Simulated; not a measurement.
# Zn2BSiEu2, r2SCAN: a self-consistent calculation at fixed positions

Program: an electronic-structure code (development build), plane waves with its own PAW datasets. The cell is a crystal's, with a point defect. It was generated, and needn't be a real material.

## Input

Lengths are in Å, energies in eV and positions fractional. Keys for the starting density, mixing and convergence are left out.

```yaml
crystal:
  lattice:
    - [2.076974, 3.63689, -0.041177]
    - [-2.073125, 3.634667, 0.034921]
    - [-0.152407, -0.007234, 8.415297]
  atoms:
    - { symbol: Zn, position: [0.322901, 0.349293, 0.250837] }
    - { symbol: Zn, position: [0.624197, 0.68885, 0.740216] }
    - { symbol: B, position: [0.296378, 0.292616, 0.770286] }
    - { symbol: Si, position: [0.648327, 0.643072, 0.26265] }
    - { symbol: Eu, position: [0.01476, 0.989912, 0.002955] }
    - { symbol: Eu, position: [0.992935, 0.034009, 0.492857] }
kpoints:
  mp_grid: { grid: [5, 5, 2], shift: [0.0, 0.0, 0.5] }
magnetization:
  spin_polarized: false
scf:
  occupations: { method: gaussian, width: 0.0988 }
  lower_state_search: standard
hamiltonian:
  pseudopotentials: { kind: paw }
  xc: r2scan
basis:
  ecutwfc: 500
```

## Result

- Free energy: -24993.5389 eV per cell, -4165.5898 eV per atom (its zero depends on the PAW datasets)
- Energy extrapolated to zero smearing: -24993.5073 eV per cell
- Valence electrons: 65
- k-points at the start of the run: 25
- Spin: not polarised

Electrons near each atom are the smooth valence density's integral over a sphere (radii in Å: Zn 1.40, B 1.15, Si 1.40, Eu 1.40). The spheres may overlap, only waves up to 11 Å⁻¹ are summed, and the values aren't ionic charges.

| Atom | Electrons |
|---|---|
| Zn 1 | 11.64 |
| Zn 2 | 11.33 |
| B 3 | 2.35 |
| Si 4 | 3.52 |
| Eu 5 | 14.63 |
| Eu 6 | 14.68 |

Long-wave Fourier components of the smooth valence density, as its integral over the cell times exp(-iG·r), in electrons:

| h k l | d, Å | Re | Im |
|---|---|---|---|
| 0 0 1 | 8.411 | -0.68 | -1.69 |
| 0 0 2 | 4.205 | 0.60 | 0.44 |
| 1 1 0 | 3.636 | 12.1 | -3.33 |
| 1 0 0 | 3.605 | 9.84 | -2.73 |
| 0 1 0 | 3.601 | 11.4 | -1.03 |
| 1 0 -1 | 3.353 | 11.9 | 0.50 |
| 0 1 1 | 3.348 | -12.4 | 3.85 |
| 1 1 -1 | 3.339 | -13.5 | 3.10 |
| 1 1 1 | 3.335 | 14.0 | 1.27 |
| 1 0 1 | 3.275 | -11.1 | -4.71 |
| 0 1 -1 | 3.274 | 13.3 | 0.34 |
| 0 0 3 | 2.804 | 1.48 | -1.90 |
| 1 0 -2 | 2.782 | 27.0 | 0.58 |
| 0 1 2 | 2.778 | 27.5 | -1.19 |

A later search on this cell and these settings reached a state 1.2 meV per atom lower, so the state above isn't the ground state.
